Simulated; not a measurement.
# YBe3, a composed functional: a self-consistent calculation at fixed positions

Program: an electronic-structure code (development build), plane waves with its own PAW datasets. The cell is a known structure type with other elements put in, at an estimated volume. It was generated, and needn't be a real material.

## Input

Lengths are in Å, energies in eV and positions fractional. Keys for the starting density, mixing and convergence are left out.

```yaml
crystal:
  lattice:
    - [3.675306, 0.0, 0.0]
    - [0.0, 3.675306, 0.0]
    - [0.0, 0.0, 3.675306]
  atoms:
    - { symbol: "Y", position: [0.0, 0.0, 0.0] }
    - { symbol: Be, position: [0.0, 0.5, 0.5] }
    - { symbol: Be, position: [0.5, 0.0, 0.5] }
    - { symbol: Be, position: [0.5, 0.5, 0.0] }
kpoints:
  mp_grid: { grid: [3, 3, 3], shift: [0, 0, 0] }
magnetization:
  spin_polarized: false
scf:
  occupations: { method: methfessel_paxton, width: 0.0602 }
hamiltonian:
  pseudopotentials: { kind: paw }
  xc: { preset: r2scan0, exx: 0.317 }
basis:
  ecutwfc: 500
```

## Result

The hybrid ran on the mesh above. Its free energy and density were then corrected to a 5×5×5 mesh, by adding the change that an r2SCAN run showed between the two meshes.

- Free energy: -4135.9096 eV per cell, -1033.9774 eV per atom (its zero depends on the PAW datasets)
- Valence electrons: 17
- k-points at the start of the run: 4
- Spin: not polarised

Electrons near each atom are the smooth valence density's integral over a sphere (radii in Å: Y 1.40, Be 1.31). The spheres may overlap, only waves up to 11 Å⁻¹ are summed, and the values aren't ionic charges.

| Atom | Electrons |
|---|---|
| Y 1 | 9.36 |
| Be 2 | 1.93 |
| Be 3 | 1.93 |
| Be 4 | 1.93 |

Long-wave Fourier components of the smooth valence density, as its integral over the cell times exp(-iG·r), in electrons:

| h k l | d, Å | Re | Im |
|---|---|---|---|
| 0 0 1 | 3.675 | 5.66 | 0.00 |
| 0 1 0 | 3.675 | 5.66 | 0.00 |
| 1 0 0 | 3.675 | 5.66 | 0.00 |
| 0 1 1 | 2.599 | 4.05 | 0.00 |
| 0 1 -1 | 2.599 | 4.05 | 0.00 |
| 1 0 1 | 2.599 | 4.05 | 0.00 |
| 1 0 -1 | 2.599 | 4.05 | 0.00 |
| 1 1 0 | 2.599 | 4.05 | 0.00 |
| 1 -1 0 | 2.599 | 4.05 | 0.00 |
| 1 1 1 | 2.122 | 3.30 | 0.00 |
| 1 1 -1 | 2.122 | 3.30 | 0.00 |
| 1 -1 1 | 2.122 | 3.30 | 0.00 |
| 1 -1 -1 | 2.122 | 3.30 | 0.00 |
| 0 0 2 | 1.838 | 2.31 | 0.00 |

A later search on this cell and these settings reached a state 48 meV per atom lower, so the state above isn't the ground state.
